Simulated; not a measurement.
# CrC2N2S2, r2SCAN: a self-consistent calculation at fixed positions

Program: an electronic-structure code (development build), plane waves with its own PAW datasets. The cell is a known structure type with other elements put in, at an estimated volume. It was generated, and needn't be a real material.

## Input

Lengths are in Å, energies in eV and positions fractional. Keys for the starting density, mixing and convergence are left out.

```yaml
crystal:
  lattice:
    - [0.0, 3.77367237, 0.0]
    - [5.35998568, -1.88683619, 0.0]
    - [1.6138949, 0.0, -6.00718776]
  atoms:
    - { symbol: Cr, position: [0.0, 0.0, 0.0] }
    - { symbol: C, position: [0.75861, 0.51722, 0.778] }
    - { symbol: C, position: [0.24139, 0.48278, 0.222] }
    - { symbol: "N", position: [0.85963, 0.71926, 0.82342] }
    - { symbol: "N", position: [0.14037, 0.28074, 0.17658] }
    - { symbol: S, position: [0.6103, 0.2206, 0.7332] }
    - { symbol: S, position: [0.3897, 0.7794, 0.2668] }
kpoints:
  mp_grid: { grid: [5, 4, 3], shift: [0.5, 0.0, 0.5] }
magnetization:
  spin_polarized: false
scf:
  occupations: { method: gaussian, width: 0.0575 }
  lower_state_search: "off"
hamiltonian:
  pseudopotentials: { kind: paw }
  xc: r2scan
basis:
  ecutwfc: 500
```

## Result

- Free energy: -6465.2151 eV per cell, -923.6022 eV per atom (its zero depends on the PAW datasets)
- Energy extrapolated to zero smearing: -6465.2086 eV per cell
- Valence electrons: 44
- k-points at the start of the run: 31
- Spin: not polarised

Electrons near each atom are the smooth valence density's integral over a sphere (radii in Å: Cr 1.40, C 1.06, N 1.02, S 1.32). The spheres may overlap, only waves up to 11 Å⁻¹ are summed, and the values aren't ionic charges.

| Atom | Electrons |
|---|---|
| Cr 1 | 13.17 |
| C 2 | 4.71 |
| C 3 | 4.71 |
| N 4 | 5.30 |
| N 5 | 5.30 |
| S 6 | 5.59 |
| S 7 | 5.59 |

Long-wave Fourier components of the smooth valence density, as its integral over the cell times exp(-iG·r), in electrons:

| h k l | d, Å | Re | Im |
|---|---|---|---|
| 0 0 1 | 6.007 | 16.6 | 0.00 |
| 0 1 0 | 5.176 | 5.49 | 0.00 |
| 0 1 1 | 4.548 | 9.44 | 0.00 |
| 1 0 0 | 3.546 | 10.4 | 0.00 |
| 1 -1 0 | 3.546 | 10.4 | 0.00 |
| 0 1 -1 | 3.498 | 9.35 | 0.00 |
| 1 0 1 | 3.179 | -0.86 | 0.00 |
| 1 -1 -1 | 3.179 | -0.85 | 0.00 |
| 0 0 2 | 3.004 | -3.73 | 0.00 |
| 0 1 2 | 2.951 | 6.80 | 0.00 |
| 1 -1 1 | 2.941 | 23.4 | 0.00 |
| 1 0 -1 | 2.941 | 23.4 | 0.00 |
| 0 2 1 | 2.639 | 11.5 | 0.00 |
| 0 2 0 | 2.588 | 2.67 | 0.00 |

This state isn't known to be the ground state.
